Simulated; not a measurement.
# Cu2Eu, RPBE: a self-consistent calculation at fixed positions

Program: an electronic-structure code (development build), plane waves with its own PAW datasets. The cell is a known structure type with other elements put in, at an estimated volume. It was generated, and needn't be a real material.

## Input

Lengths are in Å, energies in eV and positions fractional. Keys for the starting density, mixing and convergence are left out.

```yaml
crystal:
  lattice:
    - [4.45472603, 0.0, 0.0]
    - [-2.22736302, 3.85790944, 0.0]
    - [0.0, 0.0, 3.27817475]
  atoms:
    - { symbol: Cu, position: [0.3333, 0.6667, 0.45], spin: 1, spin_axis: [0.0, 0.0, 1.0] }
    - { symbol: Cu, position: [0.6667, 0.3333, 0.55], spin: -1, spin_axis: [0.0, 0.0, 1.0] }
    - { symbol: Eu, position: [0.0, 0.0, 0.0], spin: 7, spin_axis: [0.0, 0.0, 1.0] }
kpoints:
  mp_grid: { grid: [5, 5, 6], shift: [0.0, 0.0, 0.5] }
magnetization:
  noncollinear: true
  spin_orbit: false
scf:
  occupations: { method: fermi_dirac, width: 0.0315 }
hamiltonian:
  pseudopotentials: { kind: paw }
  xc: rpbe
basis:
  ecutwfc: 420
```

## Result

- Free energy: -22038.2017 eV per cell, -7346.0672 eV per atom (its zero depends on the PAW datasets)
- Energy extrapolated to zero smearing: -22038.1988 eV per cell
- Valence electrons: 55
- k-points at the start of the run: 45
- Spin: spinor wavefunctions
- Total spin moment of the cell: about (0.0, 0.0, 7.0) μB

Electrons near each atom are the smooth valence density's integral over a sphere (radii in Å: Cu 1.40, Eu 1.40). The spheres may overlap, only waves up to 11 Å⁻¹ are summed, and the values aren't ionic charges. The spin moments are the program's own, under a smooth weight round each atom that overlaps its neighbours', so an atom can show some of a neighbour's spin and they needn't add up to the total.

| Atom | Electrons | Spin moment (x, y, z), μB |
|---|---|---|
| Cu 1 | 18.51 | 0.00, 0.00, 0.02 |
| Cu 2 | 18.51 | 0.00, 0.00, 0.02 |
| Eu 3 | 14.95 | 0.00, 0.00, 6.34 |

Long-wave Fourier components of the smooth valence density, as the integral over the cell of the density times exp(-iG·r), in electrons:

| h k l | d, Å | Re | Im |
|---|---|---|---|
| 1 0 0 | 3.858 | -4.34 | 0.00 |
| 0 1 0 | 3.858 | -4.34 | 0.00 |
| 1 -1 0 | 3.858 | -4.35 | 0.00 |
| 0 0 1 | 3.278 | -18.3 | 0.00 |
| 0 1 1 | 2.498 | 27.7 | 0.00 |
| 0 1 -1 | 2.498 | 13.6 | 0.00 |
| 1 0 1 | 2.498 | 13.6 | 0.00 |
| 1 0 -1 | 2.498 | 27.7 | 0.00 |
| 1 -1 1 | 2.498 | 27.7 | 0.00 |
| 1 -1 -1 | 2.498 | 13.6 | 0.00 |
| 1 1 0 | 2.227 | 31.5 | 0.00 |
| 1 -2 0 | 2.227 | 31.5 | 0.00 |
| 2 -1 0 | 2.227 | 31.5 | 0.00 |
| 2 0 0 | 1.929 | -5.41 | 0.00 |

This state isn't known to be the ground state.
